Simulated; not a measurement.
# Na4, a composed functional: a self-consistent calculation at fixed positions

Program: an electronic-structure code (development build), plane waves with its own PAW datasets. The cell is strained, with displaced atoms. It was generated, and needn't be a real material.

## Input

Lengths are in Å, energies in eV and positions fractional. Keys for the starting density, mixing and convergence are left out.

```yaml
crystal:
  lattice:
    - [0.017628, 4.247468, 4.269145]
    - [6.433027, -2.118926, 2.156207]
    - [2.171118, 2.176717, -2.178742]
  atoms:
    - { symbol: Na, position: [0.99939, 0.02673, 0.959082] }
    - { symbol: Na, position: [0.952899, 0.492128, 0.566475] }
    - { symbol: Na, position: [0.528087, 0.246823, 0.208829] }
    - { symbol: Na, position: [0.526657, 0.773277, 0.721719] }
kpoints:
  mp_grid: { grid: [3, 3, 5], shift: [0.0, 0.5, 0.0] }
magnetization:
  spin_polarized: false
scf:
  occupations: { method: fermi_dirac }
  lower_state_search: "off"
hamiltonian:
  pseudopotentials: { kind: paw }
  xc: { exchange: { b88: 0.34, slater: 0.66 }, correlation: pbe }
basis:
  ecutwfc: 420
```

## Result

- Free energy: -5865.5684 eV per cell, -1466.3921 eV per atom (its zero depends on the PAW datasets)
- Energy extrapolated to zero smearing: -5865.5484 eV per cell
- Valence electrons: 36
- k-points at the start of the run: 23
- Spin: not polarised

Electrons near each atom are the smooth valence density's integral over a sphere (radii in Å: Na 1.40). The spheres may overlap, only waves up to 11 Å⁻¹ are summed, and the values aren't ionic charges.

| Atom | Electrons |
|---|---|
| Na 1 | 8.21 |
| Na 2 | 8.21 |
| Na 3 | 8.21 |
| Na 4 | 8.20 |

Long-wave Fourier components of the smooth valence density, as its integral over the cell times exp(-iG·r), in electrons:

| h k l | d, Å | Re | Im |
|---|---|---|---|
| 0 1 0 | 7.000 | 1.28 | -1.90 |
| 1 0 0 | 6.022 | -0.11 | 5.18 |
| 1 1 0 | 4.582 | -0.81 | -3.53 |
| 1 -1 0 | 4.548 | -1.20 | -0.41 |
| 0 0 1 | 3.711 | 0.94 | 4.81 |
| 0 1 1 | 3.543 | -0.22 | -4.04 |
| 0 2 0 | 3.500 | -0.12 | 0.12 |
| 1 0 -1 | 3.162 | 0.88 | -5.87 |
| 1 0 1 | 3.156 | -0.67 | 2.53 |
| 0 1 -1 | 3.065 | 24.8 | -3.45 |
| 1 1 1 | 3.057 | 26.5 | -0.09 |
| 1 -1 -1 | 3.051 | 24.4 | -0.71 |
| 1 2 0 | 3.036 | 25.0 | -3.47 |
| 1 -2 0 | 3.016 | 25.8 | 2.91 |

This state isn't known to be the ground state.
